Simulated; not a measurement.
# InTlS2, PBE: a self-consistent calculation at fixed positions

Program: an electronic-structure code (development build), plane waves with its own PAW datasets. The cell is strained, with displaced atoms. It was generated, and needn't be a real material.

## Input

Lengths are in Å, energies in eV and positions fractional. Keys for the starting density, mixing and convergence are left out.

```yaml
crystal:
  lattice:
    - [0.014042, -2.059468, 3.405413]
    - [0.873437, -1.690295, -3.330351]
    - [7.574439, 0.076729, 0.079404]
  atoms:
    - { symbol: In, position: [0.437514, 0.904568, 0.495894] }
    - { symbol: Tl, position: [0.092684, 0.00843, 0.978933] }
    - { symbol: S, position: [0.74946, 0.424474, 0.678478] }
    - { symbol: S, position: [0.317444, 0.543032, 0.279783] }
kpoints:
  mp_grid: { grid: [5, 6, 3], shift: [0.5, 0.0, 0.5] }
magnetization:
  spin_polarized: false
scf:
  occupations: { method: fermi_dirac }
  lower_state_search: "off"
hamiltonian:
  pseudopotentials: { kind: paw }
  xc: pbe
basis:
  ecutwfc: 420
```

## Result

- Free energy: -18847.5917 eV per cell, -4711.8979 eV per atom (its zero depends on the PAW datasets)
- Energy extrapolated to zero smearing: -18847.5896 eV per cell
- Valence electrons: 38
- k-points at the start of the run: 46
- Spin: not polarised

Electrons near each atom are the smooth valence density's integral over a sphere (radii in Å: In 1.40, Tl 1.40, S 1.32). The spheres may overlap, only waves up to 11 Å⁻¹ are summed, and the values aren't ionic charges.

| Atom | Electrons |
|---|---|
| In 1 | 11.55 |
| Tl 2 | 11.18 |
| S 3 | 5.36 |
| S 4 | 5.38 |

Long-wave Fourier components of the smooth valence density, as the integral over the cell of the density times exp(-iG·r), in electrons:

| h k l | d, Å | Re | Im |
|---|---|---|---|
| 0 0 1 | 7.327 | -3.51 | 0.72 |
| 0 0 2 | 3.663 | 11.2 | 1.19 |
| 1 0 0 | 3.380 | -2.44 | -7.09 |
| 1 -1 0 | 3.369 | -2.32 | -1.87 |
| 1 0 1 | 3.247 | 8.90 | 0.43 |
| 0 1 1 | 3.234 | 4.82 | -3.17 |
| 1 -1 -1 | 3.223 | 8.84 | -4.15 |
| 0 1 0 | 3.182 | 8.39 | 3.52 |
| 1 -1 1 | 2.921 | 18.3 | -4.80 |
| 1 0 -1 | 2.917 | 16.6 | -3.43 |
| 0 1 2 | 2.777 | 14.1 | 6.44 |
| 0 1 -1 | 2.680 | 0.05 | -4.82 |
| 1 0 2 | 2.678 | 2.88 | -4.66 |
| 1 -1 -2 | 2.657 | 0.25 | -4.23 |

This state isn't known to be the ground state.
